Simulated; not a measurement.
# Fe2As4, a composed functional: a self-consistent calculation at fixed positions

Program: an electronic-structure code (development build), plane waves with its own PAW datasets. The cell matches entry 9012340 of the Crystallography Open Database, at 1.006 times its volume per atom.

## Input

Lengths are in Å, energies in eV and positions fractional. Keys for the starting density, mixing and convergence are left out.

```yaml
crystal:
  lattice:
    - [5.310507, 0.0, 0.0]
    - [0.0, 5.995549, 0.0]
    - [0.0, 0.0, 2.887759]
  atoms:
    - { symbol: Fe, position: [0.0, 0.0, 0.0] }
    - { symbol: Fe, position: [0.5, 0.5, 0.5] }
    - { symbol: As, position: [0.176, 0.3625, 0.0] }
    - { symbol: As, position: [0.824, 0.6375, 0.0] }
    - { symbol: As, position: [0.676, 0.1375, 0.5] }
    - { symbol: As, position: [0.324, 0.8625, 0.5] }
kpoints:
  mp_grid: { grid: [4, 3, 6], shift: [0.5, 0.5, 0.5] }
magnetization:
  spin_polarized: false
scf:
  occupations: { method: fermi_dirac }
  lower_state_search: "off"
hamiltonian:
  pseudopotentials: { kind: paw }
  xc: { exchange: r2scan, correlation: pbe }
basis:
  ecutwfc: 500
```

## Result

- Free energy: -28427.7911 eV per cell, -4737.9652 eV per atom (its zero depends on the PAW datasets)
- Energy extrapolated to zero smearing: -28427.7858 eV per cell
- Valence electrons: 92
- k-points at the start of the run: 12
- Spin: not polarised

Electrons near each atom are the smooth valence density's integral over a sphere (radii in Å: Fe 1.40, As 1.40). The spheres may overlap, only waves up to 11 Å⁻¹ are summed, and the values aren't ionic charges.

| Atom | Electrons |
|---|---|
| Fe 1 | 16.25 |
| Fe 2 | 16.25 |
| As 3 | 14.29 |
| As 4 | 14.29 |
| As 5 | 14.29 |
| As 6 | 14.29 |

Long-wave Fourier components of the smooth valence density, as its integral over the cell times exp(-iG·r), in electrons:

| h k l | d, Å | Re | Im |
|---|---|---|---|
| 1 1 0 | 3.975 | 12.6 | 0.00 |
| 1 -1 0 | 3.975 | 12.6 | 0.00 |
| 0 2 0 | 2.998 | 16.6 | 0.00 |
| 2 0 0 | 2.655 | -0.83 | 0.00 |
| 1 2 0 | 2.611 | 32.0 | 0.00 |
| 1 -2 0 | 2.611 | -32.0 | 0.00 |
| 0 1 1 | 2.602 | -2.57 | 0.00 |
| 0 1 -1 | 2.602 | -2.57 | 0.00 |
| 1 0 1 | 2.537 | 36.7 | 0.00 |
| 1 0 -1 | 2.537 | 36.7 | 0.00 |
| 2 1 0 | 2.428 | -20.9 | 0.00 |
| 2 -1 0 | 2.428 | 20.9 | 0.00 |
| 1 1 1 | 2.336 | -22.6 | 0.00 |
| 1 1 -1 | 2.336 | -22.6 | 0.00 |

This state isn't known to be the ground state.
